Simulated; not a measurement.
# Br6Rh2, HSE06: a self-consistent calculation at fixed positions

Program: an electronic-structure code (development build), plane waves with its own PAW datasets. The cell is a known structure type with other elements put in, at an estimated volume. It was generated, and needn't be a real material.

## Input

Lengths are in Å, energies in eV and positions fractional. Keys for the starting density, mixing and convergence are left out.

```yaml
crystal:
  lattice:
    - [3.104121, 5.37352, 0.0]
    - [3.104121, -5.37352, 0.0]
    - [2.069139, 0.0, -5.941746]
  atoms:
    - { symbol: Br, position: [0.226, 0.226, 0.781] }
    - { symbol: Br, position: [0.774, 0.774, 0.219] }
    - { symbol: Br, position: [0.425, 0.075, 0.219] }
    - { symbol: Br, position: [0.925, 0.575, 0.781] }
    - { symbol: Br, position: [0.575, 0.925, 0.781] }
    - { symbol: Br, position: [0.075, 0.425, 0.219] }
    - { symbol: Rh, position: [0.167, 0.833, 0.0] }
    - { symbol: Rh, position: [0.833, 0.167, 0.0] }
kpoints:
  mp_grid: { grid: [2, 2, 2], shift: [0, 0, 0] }
magnetization:
  spin_polarized: false
scf:
  occupations: { method: fermi_dirac, width: 0.0213 }
hamiltonian:
  pseudopotentials: { kind: paw }
  xc: hse06
basis:
  ecutwfc: 420
```

## Result

The hybrid ran on the mesh above. Its free energy and density were then corrected to a 4×4×3 mesh, by adding the change that a PBE run showed between the two meshes.

- Free energy: -29523.9732 eV per cell, -3690.4967 eV per atom (its zero depends on the PAW datasets)
- Valence electrons: 76
- k-points at the start of the run: 6
- Spin: not polarised

Electrons near each atom are the smooth valence density's integral over a sphere (radii in Å: Br 1.40, Rh 1.40). The spheres may overlap, only waves up to 11 Å⁻¹ are summed, and the values aren't ionic charges.

| Atom | Electrons |
|---|---|
| Br 1 | 6.22 |
| Br 2 | 6.22 |
| Br 3 | 6.24 |
| Br 4 | 6.24 |
| Br 5 | 6.24 |
| Br 6 | 6.24 |
| Rh 7 | 16.61 |
| Rh 8 | 16.61 |

Long-wave Fourier components of the smooth valence density, as its integral over the cell times exp(-iG·r), in electrons:

| h k l | d, Å | Re | Im |
|---|---|---|---|
| 0 0 1 | 5.942 | 36.1 | 0.00 |
| 1 -1 0 | 5.373 | -16.3 | 0.00 |
| 0 1 0 | 5.147 | 15.7 | 0.00 |
| 1 0 0 | 5.147 | 15.7 | 0.00 |
| 0 1 1 | 4.603 | 14.6 | 0.00 |
| 1 0 1 | 4.603 | 14.6 | 0.00 |
| 1 -1 1 | 3.985 | -13.1 | 0.00 |
| 1 -1 -1 | 3.985 | -13.1 | 0.00 |
| 0 1 -1 | 3.431 | 11.2 | 0.00 |
| 1 0 -1 | 3.431 | 11.2 | 0.00 |
| 1 1 1 | 3.058 | 20.1 | 0.00 |
| 1 -2 0 | 3.057 | -20.8 | 0.00 |
| 2 -1 0 | 3.057 | -20.8 | 0.00 |
| 0 1 2 | 2.971 | 9.84 | 0.00 |

This state isn't known to be the ground state.
